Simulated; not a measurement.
# Y2Cu4, PBE: a self-consistent calculation at fixed positions

Program: an electronic-structure code (development build), plane waves with its own PAW datasets. The cell is a known structure type with other elements put in, at an estimated volume. It was generated, and needn't be a real material.

## Input

Lengths are in Å, energies in eV and positions fractional. Keys for the starting density, mixing and convergence are left out.

```yaml
crystal:
  lattice:
    - [-2.1796, 3.357057, 3.816669]
    - [4.359199, 0.0, 0.0]
    - [2.1796, 3.357057, -3.816669]
  atoms:
    - { symbol: "Y", position: [0.8, 0.55, 0.7] }
    - { symbol: "Y", position: [0.2, 0.45, 0.3] }
    - { symbol: Cu, position: [0.22, 0.17, 0.88] }
    - { symbol: Cu, position: [0.62, 0.17, 0.28] }
    - { symbol: Cu, position: [0.78, 0.83, 0.12] }
    - { symbol: Cu, position: [0.38, 0.83, 0.72] }
kpoints:
  mp_grid: { grid: [4, 5, 4], shift: [0.5, 0.0, 0.5] }
magnetization:
  spin_polarized: false
scf:
  occupations: { method: fermi_dirac }
  lower_state_search: "off"
hamiltonian:
  pseudopotentials: { kind: paw }
  xc: pbe
basis:
  ecutwfc: 420
```

## Result

- Free energy: -34199.6601 eV per cell, -5699.9433 eV per atom (its zero depends on the PAW datasets)
- Energy extrapolated to zero smearing: -34199.5984 eV per cell
- Valence electrons: 98
- k-points at the start of the run: 26
- Spin: not polarised

Electrons near each atom are the smooth valence density's integral over a sphere (radii in Å: Y 1.40, Cu 1.40). The spheres may overlap, only waves up to 11 Å⁻¹ are summed, and the values aren't ionic charges.

| Atom | Electrons |
|---|---|
| Y 1 | 8.87 |
| Y 2 | 8.87 |
| Cu 3 | 18.58 |
| Cu 4 | 18.58 |
| Cu 5 | 18.58 |
| Cu 6 | 18.58 |

Long-wave Fourier components of the smooth valence density, as its integral over the cell times exp(-iG·r), in electrons:

| h k l | d, Å | Re | Im |
|---|---|---|---|
| 0 0 1 | 5.041 | 13.6 | 0.00 |
| 1 0 0 | 5.041 | -13.6 | 0.00 |
| 1 0 -1 | 3.817 | -23.5 | 0.00 |
| 1 -1 -1 | 3.785 | 18.2 | 0.00 |
| 0 1 0 | 3.785 | 18.2 | 0.00 |
| 1 0 1 | 3.357 | 37.8 | 0.00 |
| 0 1 -1 | 2.640 | 19.4 | 0.00 |
| 1 -1 -2 | 2.640 | 19.4 | 0.00 |
| 2 -1 -1 | 2.640 | -19.4 | 0.00 |
| 1 1 0 | 2.640 | -19.4 | 0.00 |
| 0 0 2 | 2.521 | -29.8 | 0.00 |
| 2 0 0 | 2.521 | -29.8 | 0.00 |
| 0 1 2 | 2.512 | 28.6 | 0.00 |
| 1 1 1 | 2.512 | 28.6 | 0.00 |

This state isn't known to be the ground state.
